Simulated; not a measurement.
# F6Cs2CrRb, PBE +U: a self-consistent calculation at fixed positions

Program: an electronic-structure code (development build), plane waves with its own PAW datasets. The cell is a known structure type with other elements put in, at an estimated volume. It was generated, and needn't be a real material.

## Input

Lengths are in Å, energies in eV and positions fractional. Keys for the starting density, mixing and convergence are left out.

```yaml
crystal:
  lattice:
    - [0.0, 6.273233, 0.0]
    - [6.273233, 0.0, 0.0]
    - [3.136617, 3.136617, -4.598425]
  atoms:
    - { symbol: F, position: [0.218, 0.218, 0.564] }
    - { symbol: F, position: [0.782, 0.782, 0.436] }
    - { symbol: F, position: [0.21, 0.21, 0.0] }
    - { symbol: F, position: [0.21, 0.79, 0.0] }
    - { symbol: F, position: [0.79, 0.79, 0.0] }
    - { symbol: F, position: [0.79, 0.21, 0.0] }
    - { symbol: Cs, position: [0.25, 0.75, 0.5] }
    - { symbol: Cs, position: [0.75, 0.25, 0.5] }
    - { symbol: Cr, position: [0.0, 0.0, 0.0] }
    - { symbol: Rb, position: [0.5, 0.5, 0.0] }
kpoints:
  mp_grid: { grid: [4, 4, 4], shift: [0.0, 0.0, 0.0] }
magnetization:
  spin_polarized: true
scf:
  occupations: { method: fermi_dirac, width: 0.1469 }
hamiltonian:
  pseudopotentials: { kind: paw }
  xc: pbe
  hubbard:
    projectors: all-electron-ortho-atomic
    sites:
      - { species: Cr, l: d, u_eff: 2.27 }
      - { species: F, l: p, u_eff: 0.0 }
    v: [{ species: [Cr, F], l: [d, p], v: 1.45, r_cut: 2.236 }]
basis:
  ecutwfc: 420
```

## Result

- Free energy: -22847.9205 eV per cell, -2284.7920 eV per atom (its zero depends on the PAW datasets)
- Energy extrapolated to zero smearing: -22847.9205 eV per cell
- Valence electrons: 83
- k-points at the start of the run: 36 (the crystal's symmetry wasn't imposed)
- Spin: collinear
- Total spin moment of the cell: about 3.0 μB

Electrons near each atom are the smooth valence density's integral over a sphere (radii in Å: F 0.96, Cs 1.40, Cr 1.40, Rb 1.40). The spheres may overlap, only waves up to 11 Å⁻¹ are summed, and the values aren't ionic charges. The spin moments are the program's own, from other spheres that don't overlap.

| Atom | Electrons | Spin moment, μB |
|---|---|---|
| F 1 | 6.70 | 0.01 |
| F 2 | 6.70 | 0.01 |
| F 3 | 6.74 | 0.03 |
| F 4 | 6.74 | 0.03 |
| F 5 | 6.74 | 0.03 |
| F 6 | 6.74 | 0.03 |
| Cs 7 | 6.70 | 0.00 |
| Cs 8 | 6.70 | 0.00 |
| Cr 9 | 14.50 | 2.28 |
| Rb 10 | 7.57 | 0.00 |

Long-wave Fourier components of the smooth valence density, as its integral over the cell times exp(-iG·r), in electrons:

| h k l | d, Å | Re | Im |
|---|---|---|---|
| 0 1 1 | 5.182 | 14.2 | 0.00 |
| 1 0 1 | 5.182 | 14.2 | 0.00 |
| 0 1 0 | 5.182 | 14.2 | 0.00 |
| 1 0 0 | 5.182 | 14.2 | 0.00 |
| 0 0 1 | 4.598 | 20.5 | 0.00 |
| 1 -1 0 | 4.436 | 21.1 | 0.00 |
| 1 1 1 | 4.436 | 21.1 | 0.00 |
| 1 1 2 | 3.192 | 11.8 | 0.00 |
| 1 -1 1 | 3.192 | 11.8 | 0.00 |
| 1 -1 -1 | 3.192 | 11.8 | 0.00 |
| 1 1 0 | 3.192 | 11.8 | 0.00 |
| 0 2 1 | 3.137 | 11.9 | 0.00 |
| 2 0 1 | 3.137 | 11.9 | 0.00 |
| 0 1 2 | 2.754 | 4.27 | 0.00 |

This state isn't known to be the ground state.
